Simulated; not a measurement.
# K6H2, a composed functional: a self-consistent calculation at fixed positions

Program: an electronic-structure code (development build), plane waves with its own PAW datasets. The cell is a slab in vacuum. It was generated, and needn't be a real material.

## Input

Lengths are in Å, energies in eV and positions fractional. Keys for the starting density, mixing and convergence are left out.

```yaml
crystal:
  lattice:
    - [7.060401, 0.0, 0.0]
    - [0.215602, 6.259804, 0.0]
    - [0.0, 0.0, 14.503905]
  atoms:
    - { symbol: K, position: [0.63274, 0.2861, 0.312152] }
    - { symbol: K, position: [0.955696, 0.786756, 0.340169] }
    - { symbol: K, position: [0.059032, 0.2965, 0.200836] }
    - { symbol: K, position: [0.929616, 0.723466, 0.089166] }
    - { symbol: K, position: [0.58577, 0.310529, 0.068217] }
    - { symbol: K, position: [0.420543, 0.753835, 0.193442] }
    - { symbol: H, position: [0.726266, 0.962623, 0.20922] }
    - { symbol: H, position: [0.791784, 0.530127, 0.211965] }
kpoints:
  mp_grid: { grid: [3, 3, 1], shift: [0.5, 0.5, 0.0] }
magnetization:
  spin_polarized: false
scf:
  occupations: { method: fermi_dirac }
  lower_state_search: "off"
hamiltonian:
  pseudopotentials: { kind: paw }
  xc: { exchange: pbe, correlation: lyp }
basis:
  ecutwfc: 420
```

## Result

- Free energy: -9264.5452 eV per cell, -1158.0682 eV per atom (its zero depends on the PAW datasets)
- Energy extrapolated to zero smearing: -9264.4814 eV per cell
- Valence electrons: 56
- k-points at the start of the run: 5
- Spin: not polarised

Electrons near each atom are the smooth valence density's integral over a sphere (radii in Å: K 1.40, H 0.66). The spheres may overlap, only waves up to 11 Å⁻¹ are summed, and the values aren't ionic charges.

| Atom | Electrons |
|---|---|
| K 1 | 7.85 |
| K 2 | 7.83 |
| K 3 | 7.87 |
| K 4 | 7.86 |
| K 5 | 7.82 |
| K 6 | 7.85 |
| H 7 | 0.63 |
| H 8 | 0.67 |

Long-wave Fourier components of the smooth valence density, as its integral over the cell times exp(-iG·r), in electrons:

| h k l | d, Å | Re | Im |
|---|---|---|---|
| 0 0 1 | 14.504 | 13.5 | -41.9 |
| 0 0 2 | 7.252 | -14.7 | -11.1 |
| 1 0 0 | 7.056 | 3.16 | 10.6 |
| 1 0 1 | 6.345 | 3.98 | -1.53 |
| 1 0 -1 | 6.345 | -8.41 | 4.42 |
| 0 1 0 | 6.260 | -5.99 | 1.17 |
| 0 1 1 | 5.747 | -3.30 | 3.10 |
| 0 1 -1 | 5.747 | -5.37 | -4.36 |
| 1 0 2 | 5.057 | -4.01 | 3.65 |
| 1 0 -2 | 5.057 | 1.14 | 0.00 |
| 0 0 3 | 4.835 | 1.32 | -2.51 |
| 1 1 0 | 4.765 | 5.12 | 8.34 |
| 0 1 2 | 4.739 | 0.58 | 4.68 |
| 0 1 -2 | 4.739 | -1.04 | -3.82 |

This state isn't known to be the ground state.
